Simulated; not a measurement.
# Te2U2, r2SCAN: a self-consistent calculation at fixed positions

Program: an electronic-structure code (development build), plane waves with its own PAW datasets. The cell matches entry 4031698 of the Crystallography Open Database, at 1.009 times its volume per atom.

## Input

Lengths are in Å, energies in eV and positions fractional. Keys for the starting density, mixing and convergence are left out.

```yaml
crystal:
  lattice:
    - [3.09402128, 6.18804256, 3.09402128]
    - [3.09402128, 0.0, 3.09402128]
    - [-3.09402128, 0.0, 3.09402128]
  atoms:
    - { symbol: Te, position: [0.0, 0.0, 0.0] }
    - { symbol: Te, position: [0.5, 0.0, 0.5] }
    - { symbol: U, position: [0.0, 0.5, 0.5], spin: 2.0 }
    - { symbol: U, position: [0.5, 0.5, 0.0], spin: 2.0 }
kpoints:
  mp_grid: { grid: [3, 5, 4], shift: [0.0, 0.0, 0.5] }
magnetization:
  spin_polarized: true
scf:
  occupations: { method: fermi_dirac }
hamiltonian:
  pseudopotentials: { kind: paw }
  xc: r2scan
basis:
  ecutwfc: 500
```

## Result

- Free energy: -42191.5278 eV per cell, -10547.8819 eV per atom (its zero depends on the PAW datasets)
- Energy extrapolated to zero smearing: -42191.4768 eV per cell
- Valence electrons: 60
- k-points at the start of the run: 30 (the crystal's symmetry wasn't imposed)
- Spin: collinear
- Total spin moment of the cell: about 6.0 μB

Electrons near each atom are the smooth valence density's integral over a sphere (radii in Å: Te 1.40, U 1.40). The spheres may overlap, only waves up to 11 Å⁻¹ are summed, and the values aren't ionic charges. The spin moments are the program's own, from other spheres that don't overlap.

| Atom | Electrons | Spin moment, μB |
|---|---|---|
| Te 1 | 14.38 | -0.04 |
| Te 2 | 14.38 | -0.04 |
| U 3 | 10.96 | 2.67 |
| U 4 | 10.96 | 2.67 |

Long-wave Fourier components of the smooth valence density, as the integral over the cell of the density times exp(-iG·r), in electrons:

| h k l | d, Å | Re | Im |
|---|---|---|---|
| 2 1 0 | 3.573 | 7.46 | 0.00 |
| 0 1 0 | 3.573 | 7.46 | 0.00 |
| 1 0 1 | 3.573 | 7.46 | 0.00 |
| 1 0 -1 | 3.573 | 7.46 | 0.00 |
| 1 1 1 | 3.094 | 30.9 | 0.00 |
| 1 1 -1 | 3.094 | 30.9 | 0.00 |
| 2 0 0 | 3.094 | 31.0 | 0.00 |
| 0 0 2 | 2.188 | 19.1 | 0.00 |
| 1 -1 1 | 2.188 | 19.1 | 0.00 |
| 1 -1 -1 | 2.188 | 19.1 | 0.00 |
| 2 2 0 | 2.188 | 19.2 | 0.00 |
| 3 1 1 | 2.188 | 19.1 | 0.00 |
| 3 1 -1 | 2.188 | 19.1 | 0.00 |
| 0 1 2 | 1.866 | 7.32 | 0.00 |

This state isn't known to be the ground state. An open f shell has many self-consistent states, and a run often ends in a higher one.
